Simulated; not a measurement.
# O6Cu3LuBa2, r2SCAN: a self-consistent calculation at fixed positions

Program: an electronic-structure code (development build), plane waves with its own PAW datasets. The cell is strained, with displaced atoms. It was generated, and needn't be a real material.

## Input

Lengths are in Å, energies in eV and positions fractional. Keys for the starting density, mixing and convergence are left out.

```yaml
crystal:
  lattice:
    - [3.823422, -0.012525, 0.008064]
    - [-0.012525, 3.820922, -0.008627]
    - [0.024865, -0.026604, 11.703202]
  atoms:
    - { symbol: O, position: [0.970251, 0.061302, 0.140083] }
    - { symbol: O, position: [0.010258, 0.956137, 0.839402] }
    - { symbol: Cu, position: [0.982967, 0.96771, 0.367403] }
    - { symbol: Cu, position: [0.976319, 0.030262, 0.638816] }
    - { symbol: Lu, position: [0.492853, 0.473993, 0.502085] }
    - { symbol: Ba, position: [0.494227, 0.509065, 0.179691] }
    - { symbol: Ba, position: [0.506336, 0.490026, 0.799864] }
    - { symbol: Cu, position: [0.995533, 0.004861, 0.988118] }
    - { symbol: O, position: [0.000747, 0.475406, 0.379904] }
    - { symbol: O, position: [0.504156, 0.035291, 0.368249] }
    - { symbol: O, position: [0.029593, 0.502645, 0.614285] }
    - { symbol: O, position: [0.502108, 0.009467, 0.629074] }
kpoints:
  mp_grid: { grid: [5, 5, 2], shift: [0.5, 0.5, 0.0] }
magnetization:
  spin_polarized: false
scf:
  occupations: { method: fermi_dirac }
  lower_state_search: "off"
hamiltonian:
  pseudopotentials: { kind: paw }
  xc: r2scan
basis:
  ecutwfc: 500
```

## Result

- Free energy: -49986.6253 eV per cell, -4165.5521 eV per atom (its zero depends on the PAW datasets)
- Energy extrapolated to zero smearing: -49986.5762 eV per cell
- Valence electrons: 138
- k-points at the start of the run: 26
- Spin: not polarised

Electrons near each atom are the smooth valence density's integral over a sphere (radii in Å: O 0.95, Cu 1.40, Lu 1.40, Ba 1.40). The spheres may overlap, only waves up to 11 Å⁻¹ are summed, and the values aren't ionic charges.

| Atom | Electrons |
|---|---|
| O 1 | 5.69 |
| O 2 | 5.72 |
| Cu 3 | 19.34 |
| Cu 4 | 19.46 |
| Lu 5 | 22.97 |
| Ba 6 | 7.38 |
| Ba 7 | 7.41 |
| Cu 8 | 19.42 |
| O 9 | 5.73 |
| O 10 | 5.72 |
| O 11 | 5.77 |
| O 12 | 5.77 |

Long-wave Fourier components of the smooth valence density, as its integral over the cell times exp(-iG·r), in electrons:

| h k l | d, Å | Re | Im |
|---|---|---|---|
| 0 0 1 | 11.703 | -33.2 | 2.83 |
| 0 0 2 | 5.851 | 21.0 | 0.43 |
| 0 0 3 | 3.901 | 17.9 | -0.39 |
| 1 0 0 | 3.823 | 28.3 | 3.50 |
| 0 1 0 | 3.821 | 27.6 | -6.15 |
| 1 0 1 | 3.639 | 16.9 | 1.01 |
| 0 1 -1 | 3.637 | 15.7 | 1.64 |
| 1 0 -1 | 3.630 | 15.4 | -1.66 |
| 0 1 1 | 3.627 | 18.4 | 5.15 |
| 1 0 2 | 3.207 | -2.16 | 2.34 |
| 0 1 -2 | 3.206 | 1.35 | -6.45 |
| 1 0 -2 | 3.195 | -3.27 | -4.53 |
| 0 1 2 | 3.193 | -12.3 | -0.06 |
| 0 0 4 | 2.926 | -21.0 | 2.80 |

This state isn't known to be the ground state.
